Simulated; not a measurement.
# Mo2F4, PBE: a self-consistent calculation at fixed positions

Program: an electronic-structure code (development build), plane waves with its own PAW datasets. The cell is a known structure type with other elements put in, then strained and with its atoms displaced. It was generated, and needn't be a real material.

## Input

Lengths are in Å, energies in eV and positions fractional. Keys for the starting density, mixing and convergence are left out.

```yaml
crystal:
  lattice:
    - [5.136473, -0.016675, 0.005492]
    - [-0.016675, 5.09, -0.009308]
    - [0.003188, -0.005403, 2.966104]
  atoms:
    - { symbol: Mo, position: [0.008847, 0.0058, 0.009182] }
    - { symbol: Mo, position: [0.493395, 0.495023, 0.516744] }
    - { symbol: F, position: [0.305138, 0.300231, 0.999178] }
    - { symbol: F, position: [0.202666, 0.79876, 0.501216] }
    - { symbol: F, position: [0.692327, 0.701548, 0.002507] }
    - { symbol: F, position: [0.792687, 0.197754, 0.506307] }
kpoints:
  mp_grid: { grid: [4, 4, 6], shift: [0.5, 0.5, 0.0] }
magnetization:
  spin_polarized: false
scf:
  occupations: { method: fermi_dirac }
  lower_state_search: "off"
hamiltonian:
  pseudopotentials: { kind: paw }
  xc: pbe
basis:
  ecutwfc: 420
```

## Result

- Free energy: -13141.0184 eV per cell, -2190.1697 eV per atom (its zero depends on the PAW datasets)
- Energy extrapolated to zero smearing: -13140.8964 eV per cell
- Valence electrons: 56
- k-points at the start of the run: 48
- Spin: not polarised

Electrons near each atom are the smooth valence density's integral over a sphere (radii in Å: Mo 1.40, F 0.96). The spheres may overlap, only waves up to 11 Å⁻¹ are summed, and the values aren't ionic charges.

| Atom | Electrons |
|---|---|
| Mo 1 | 12.81 |
| Mo 2 | 12.93 |
| F 3 | 6.81 |
| F 4 | 6.77 |
| F 5 | 6.76 |
| F 6 | 6.76 |

Long-wave Fourier components of the smooth valence density, as its integral over the cell times exp(-iG·r), in electrons:

| h k l | d, Å | Re | Im |
|---|---|---|---|
| 1 0 0 | 5.136 | -0.87 | -1.04 |
| 0 1 0 | 5.090 | 0.09 | -0.68 |
| 1 -1 0 | 3.627 | 20.3 | 0.05 |
| 1 1 0 | 3.604 | 20.6 | 0.08 |
| 0 0 1 | 2.966 | 0.02 | 0.56 |
| 1 0 1 | 2.571 | 6.72 | -1.12 |
| 2 0 0 | 2.568 | -2.72 | -0.57 |
| 0 1 -1 | 2.567 | 6.60 | 0.93 |
| 1 0 -1 | 2.566 | 6.80 | 0.83 |
| 0 1 1 | 2.559 | 7.06 | -1.00 |
| 0 2 0 | 2.545 | -2.90 | -0.16 |
| 1 -1 1 | 2.301 | 16.5 | 0.04 |
| 2 -1 0 | 2.299 | -10.4 | -0.94 |
| 1 -1 -1 | 2.292 | 16.6 | -0.07 |

This state isn't known to be the ground state.
